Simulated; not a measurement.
# RuRe, a composed functional: a self-consistent calculation at fixed positions

Program: an electronic-structure code (development build), plane waves with its own PAW datasets. The cell is a known structure type with other elements put in, at an estimated volume. It was generated, and needn't be a real material.

## Input

Lengths are in Å, energies in eV and positions fractional. Keys for the starting density, mixing and convergence are left out.

```yaml
crystal:
  lattice:
    - [2.98750038, 0.0, 0.0]
    - [0.0, 2.98750038, 0.0]
    - [0.0, 0.0, 2.98750038]
  atoms:
    - { symbol: Ru, position: [0.5, 0.5, 0.5] }
    - { symbol: Re, position: [0.0, 0.0, 0.0] }
kpoints:
  mp_grid: { grid: [6, 6, 6], shift: [0.5, 0.5, 0.5] }
magnetization:
  spin_polarized: false
scf:
  occupations: { method: gaussian, width: 0.1316 }
  lower_state_search: "off"
hamiltonian:
  pseudopotentials: { kind: paw }
  xc: { exchange: r2scan, correlation: pbesol }
basis:
  ecutwfc: 500
```

## Result

- Free energy: -16790.3728 eV per cell, -8395.1864 eV per atom (its zero depends on the PAW datasets)
- Energy extrapolated to zero smearing: -16790.3636 eV per cell
- Valence electrons: 31
- k-points at the start of the run: 10
- Spin: not polarised

Electrons near each atom are the smooth valence density's integral over a sphere (radii in Å: Ru 1.40, Re 1.40). The spheres may overlap, only waves up to 11 Å⁻¹ are summed, and the values aren't ionic charges.

| Atom | Electrons |
|---|---|
| Ru 1 | 15.77 |
| Re 2 | 14.08 |

Long-wave Fourier components of the smooth valence density, as its integral over the cell times exp(-iG·r), in electrons:

| h k l | d, Å | Re | Im |
|---|---|---|---|
| 0 0 1 | 2.987 | -1.42 | 0.00 |
| 0 1 0 | 2.987 | -1.42 | 0.00 |
| 1 0 0 | 2.987 | -1.42 | 0.00 |
| 0 1 1 | 2.112 | 11.3 | 0.00 |
| 0 1 -1 | 2.112 | 11.3 | 0.00 |
| 1 0 1 | 2.112 | 11.3 | 0.00 |
| 1 0 -1 | 2.112 | 11.3 | 0.00 |
| 1 1 0 | 2.112 | 11.3 | 0.00 |
| 1 -1 0 | 2.112 | 11.3 | 0.00 |
| 1 1 1 | 1.725 | -0.99 | 0.00 |
| 1 1 -1 | 1.725 | -0.99 | 0.00 |
| 1 -1 1 | 1.725 | -0.99 | 0.00 |
| 1 -1 -1 | 1.725 | -0.99 | 0.00 |
| 0 0 2 | 1.494 | 5.23 | 0.00 |

This state isn't known to be the ground state.
